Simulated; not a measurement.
# O6Er2MoPd, a composed functional: a self-consistent calculation at fixed positions

Program: an electronic-structure code (development build), plane waves with its own PAW datasets. The cell is a known structure type with other elements put in, at an estimated volume. It was generated, and needn't be a real material.

## Input

Lengths are in Å, energies in eV and positions fractional. Keys for the starting density, mixing and convergence are left out.

```yaml
crystal:
  lattice:
    - [0.0, 3.819713, 3.819713]
    - [3.819713, 0.0, 3.819713]
    - [3.819713, 3.819713, 0.0]
  atoms:
    - { symbol: O, position: [0.7386, 0.2614, 0.2614] }
    - { symbol: O, position: [0.2614, 0.7386, 0.2614] }
    - { symbol: O, position: [0.2614, 0.7386, 0.7386] }
    - { symbol: O, position: [0.7386, 0.2614, 0.7386] }
    - { symbol: O, position: [0.2614, 0.2614, 0.7386] }
    - { symbol: O, position: [0.7386, 0.7386, 0.2614] }
    - { symbol: Er, position: [0.25, 0.25, 0.25] }
    - { symbol: Er, position: [0.75, 0.75, 0.75] }
    - { symbol: Mo, position: [0.5, 0.5, 0.5] }
    - { symbol: Pd, position: [0.0, 0.0, 0.0] }
kpoints:
  mp_grid: { grid: [4, 4, 4], shift: [0.0, 0.0, 0.0] }
magnetization:
  spin_polarized: false
scf:
  occupations: { method: gaussian, width: 0.1388 }
  lower_state_search: standard
hamiltonian:
  pseudopotentials: { kind: paw }
  xc: { exchange: r2scan, correlation: pbe }
basis:
  ecutwfc: 500
```

## Result

- Free energy: -39556.8275 eV per cell, -3955.6828 eV per atom (its zero depends on the PAW datasets)
- Energy extrapolated to zero smearing: -39556.6101 eV per cell
- Valence electrons: 112
- k-points at the start of the run: 36 (the crystal's symmetry wasn't imposed)
- Spin: not polarised

Electrons near each atom are the smooth valence density's integral over a sphere (radii in Å: O 0.95, Er 1.40, Mo 1.40, Pd 1.40). The spheres may overlap, only waves up to 11 Å⁻¹ are summed, and the values aren't ionic charges.

| Atom | Electrons |
|---|---|
| O 1 | 5.91 |
| O 2 | 5.91 |
| O 3 | 5.91 |
| O 4 | 5.91 |
| O 5 | 5.91 |
| O 6 | 5.91 |
| Er 7 | 19.90 |
| Er 8 | 19.89 |
| Mo 9 | 15.05 |
| Pd 10 | 18.18 |

Long-wave Fourier components of the smooth valence density, as its integral over the cell times exp(-iG·r), in electrons:

| h k l | d, Å | Re | Im |
|---|---|---|---|
| 0 0 1 | 4.411 | 2.02 | 0.00 |
| 0 1 0 | 4.411 | 2.02 | 0.00 |
| 1 0 0 | 4.411 | 2.02 | 0.00 |
| 1 1 1 | 4.411 | 2.02 | 0.00 |
| 0 1 1 | 3.820 | -0.16 | 0.00 |
| 1 0 1 | 3.820 | -0.16 | 0.00 |
| 1 1 0 | 3.820 | -0.16 | 0.00 |
| 0 1 -1 | 2.701 | 36.3 | 0.00 |
| 1 0 -1 | 2.701 | 36.3 | 0.00 |
| 1 1 2 | 2.701 | 36.3 | 0.00 |
| 1 -1 0 | 2.701 | 36.3 | 0.00 |
| 1 2 1 | 2.701 | 36.3 | 0.00 |
| 2 1 1 | 2.701 | 36.3 | 0.00 |
| 0 1 2 | 2.303 | 4.10 | 0.00 |

This state isn't known to be the ground state.
